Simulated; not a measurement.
# Cl2Os2Br2, a composed functional: a self-consistent calculation at fixed positions

Program: an electronic-structure code (development build), plane waves with its own PAW datasets. The cell is a known structure type with other elements put in, at an estimated volume. It was generated, and needn't be a real material.

## Input

Lengths are in Å, energies in eV and positions fractional. Keys for the starting density, mixing and convergence are left out.

```yaml
crystal:
  lattice:
    - [4.324612, 0.0, 0.0]
    - [0.0, 3.688089, 0.0]
    - [0.0, 0.0, 9.175622]
  atoms:
    - { symbol: Cl, position: [0.0, 0.5, 0.08] }
    - { symbol: Cl, position: [0.5, 0.0, 0.92] }
    - { symbol: Os, position: [0.0, 0.0, 0.95] }
    - { symbol: Os, position: [0.5, 0.5, 0.05] }
    - { symbol: Br, position: [0.0, 0.0, 0.33] }
    - { symbol: Br, position: [0.5, 0.5, 0.67] }
kpoints:
  mp_grid: { grid: [4, 5, 2], shift: [0.0, 0.5, 0.5] }
magnetization:
  spin_polarized: false
scf:
  occupations: { method: methfessel_paxton, width: 0.0171 }
  lower_state_search: "off"
hamiltonian:
  pseudopotentials: { kind: paw }
  xc: { exchange: { pbe: 0.19, rpbe: 0.81 }, correlation: pbe }
basis:
  ecutwfc: 420
```

## Result

- Free energy: -30520.8907 eV per cell, -5086.8151 eV per atom (its zero depends on the PAW datasets)
- Energy extrapolated to zero smearing: -30520.8905 eV per cell
- Valence electrons: 60
- k-points at the start of the run: 9
- Spin: not polarised

Electrons near each atom are the smooth valence density's integral over a sphere (radii in Å: Cl 1.28, Os 1.40, Br 1.40). The spheres may overlap, only waves up to 11 Å⁻¹ are summed, and the values aren't ionic charges.

| Atom | Electrons |
|---|---|
| Cl 1 | 7.09 |
| Cl 2 | 7.09 |
| Os 3 | 15.46 |
| Os 4 | 15.46 |
| Br 5 | 5.92 |
| Br 6 | 5.92 |

Long-wave Fourier components of the smooth valence density, as its integral over the cell times exp(-iG·r), in electrons:

| h k l | d, Å | Re | Im |
|---|---|---|---|
| 0 0 1 | 9.176 | 33.3 | 0.00 |
| 0 0 2 | 4.588 | 20.1 | 0.00 |
| 1 0 1 | 3.912 | 0.00 | -4.79 |
| 1 0 -1 | 3.912 | 0.00 | 4.79 |
| 0 1 1 | 3.422 | 0.00 | 3.81 |
| 0 1 -1 | 3.422 | 0.00 | -3.81 |
| 1 0 2 | 3.147 | 0.00 | 10.0 |
| 1 0 -2 | 3.147 | 0.00 | -10.0 |
| 0 0 3 | 3.058 | 17.5 | 0.00 |
| 0 1 2 | 2.874 | 0.00 | 19.8 |
| 0 1 -2 | 2.874 | 0.00 | -19.8 |
| 1 1 0 | 2.806 | 15.9 | 0.00 |
| 1 -1 0 | 2.806 | 15.9 | 0.00 |
| 1 1 1 | 2.683 | 8.36 | 0.00 |

This state isn't known to be the ground state.
